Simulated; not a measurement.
# Pd2Si2Th, PBE: a self-consistent calculation at fixed positions

Program: an electronic-structure code (development build), plane waves with its own PAW datasets. The cell is strained, with displaced atoms. It was generated, and needn't be a real material.

## Input

Lengths are in Å, energies in eV and positions fractional. Keys for the starting density, mixing and convergence are left out.

```yaml
crystal:
  lattice:
    - [0.047516, 4.161562, -0.047654]
    - [4.182409, 0.047516, 0.038825]
    - [2.068969, 2.160991, -4.989754]
  atoms:
    - { symbol: Pd, position: [0.791285, 0.318101, 0.465893] }
    - { symbol: Pd, position: [0.2268, 0.721911, 0.495255] }
    - { symbol: Si, position: [0.382025, 0.396031, 0.250826] }
    - { symbol: Si, position: [0.590739, 0.63549, 0.745225] }
    - { symbol: Th, position: [0.033042, 0.969676, 0.005886] }
kpoints:
  mp_grid: { grid: [5, 5, 4], shift: [0.0, 0.0, 0.0] }
magnetization:
  spin_polarized: false
scf:
  occupations: { method: fermi_dirac }
  lower_state_search: "off"
hamiltonian:
  pseudopotentials: { kind: paw }
  xc: pbe
basis:
  ecutwfc: 420
```

## Result

- Free energy: -28454.5377 eV per cell, -5690.9075 eV per atom (its zero depends on the PAW datasets)
- Energy extrapolated to zero smearing: -28454.5043 eV per cell
- Valence electrons: 56
- k-points at the start of the run: 51
- Spin: not polarised

Electrons near each atom are the smooth valence density's integral over a sphere (radii in Å: Pd 1.40, Si 1.40, Th 1.40). The spheres may overlap, only waves up to 11 Å⁻¹ are summed, and the values aren't ionic charges.

| Atom | Electrons |
|---|---|
| Pd 1 | 17.78 |
| Pd 2 | 17.76 |
| Si 3 | 4.02 |
| Si 4 | 3.75 |
| Th 5 | 8.57 |

Long-wave Fourier components of the smooth valence density, as its integral over the cell times exp(-iG·r), in electrons:

| h k l | d, Å | Re | Im |
|---|---|---|---|
| 0 0 1 | 4.984 | -22.5 | -3.99 |
| 0 1 0 | 3.882 | -5.18 | 2.47 |
| 1 0 1 | 3.871 | 0.38 | -1.88 |
| 0 1 1 | 3.830 | 8.89 | 1.11 |
| 1 0 0 | 3.808 | 8.13 | -1.78 |
| 1 1 1 | 2.984 | -15.4 | 1.08 |
| 1 -1 0 | 2.916 | -17.5 | -2.53 |
| 1 0 2 | 2.626 | 4.11 | -0.59 |
| 0 1 -1 | 2.626 | 11.3 | -1.44 |
| 0 1 2 | 2.578 | 1.16 | -0.06 |
| 1 0 -1 | 2.567 | -2.51 | 0.68 |
| 1 1 2 | 2.563 | 21.4 | 0.95 |
| 1 1 0 | 2.557 | 20.0 | -3.25 |
| 1 -1 1 | 2.549 | 21.4 | 2.65 |

This state isn't known to be the ground state.
